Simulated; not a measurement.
# SbRhMn, PBE: a self-consistent calculation at fixed positions

Program: an electronic-structure code (development build), plane waves with its own PAW datasets. The cell matches entry 1538780 of the Crystallography Open Database, at 0.992 times its volume per atom.

## Input

Lengths are in Å, energies in eV and positions fractional. Keys for the starting density, mixing and convergence are left out.

```yaml
crystal:
  lattice:
    - [0.0, 3.063836, 3.063836]
    - [3.063836, 0.0, 3.063836]
    - [3.063836, 3.063836, 0.0]
  atoms:
    - { symbol: Sb, position: [0.0, 0.0, 0.0] }
    - { symbol: Rh, position: [0.25, 0.25, 0.25] }
    - { symbol: Mn, position: [0.5, 0.5, 0.5] }
kpoints:
  mp_grid: { grid: [5, 5, 5], shift: [0.0, 0.0, 0.0] }
magnetization:
  spin_polarized: false
scf:
  occupations: { method: fermi_dirac }
  lower_state_search: "off"
hamiltonian:
  pseudopotentials: { kind: paw }
  xc: pbe
basis:
  ecutwfc: 420
```

## Result

- Free energy: -16785.5078 eV per cell, -5595.1693 eV per atom (its zero depends on the PAW datasets)
- Energy extrapolated to zero smearing: -16785.3731 eV per cell
- Valence electrons: 47
- k-points at the start of the run: 10
- Spin: not polarised

Electrons near each atom are the smooth valence density's integral over a sphere (radii in Å: Sb 1.40, Rh 1.40, Mn 1.40). The spheres may overlap, only waves up to 11 Å⁻¹ are summed, and the values aren't ionic charges.

| Atom | Electrons |
|---|---|
| Sb 1 | 13.20 |
| Rh 2 | 16.45 |
| Mn 3 | 14.25 |

Long-wave Fourier components of the smooth valence density, as its integral over the cell times exp(-iG·r), in electrons:

| h k l | d, Å | Re | Im |
|---|---|---|---|
| 0 1 0 | 3.538 | -1.36 | -12.1 |
| 1 0 0 | 3.538 | -1.36 | -12.1 |
| 0 0 1 | 3.538 | -1.36 | -12.1 |
| 1 1 1 | 3.538 | -1.36 | 12.1 |
| 0 1 1 | 3.064 | 8.61 | 0.00 |
| 1 0 1 | 3.064 | 8.61 | 0.00 |
| 1 1 0 | 3.064 | 8.61 | 0.00 |
| 0 1 -1 | 2.167 | 22.0 | 0.00 |
| 1 0 -1 | 2.167 | 22.0 | 0.00 |
| 1 -1 0 | 2.167 | 22.0 | 0.00 |
| 1 1 2 | 2.167 | 22.0 | 0.00 |
| 1 2 1 | 2.167 | 22.0 | 0.00 |
| 2 1 1 | 2.167 | 22.0 | 0.00 |
| 1 -1 1 | 1.848 | -1.61 | -5.73 |

This state isn't known to be the ground state.
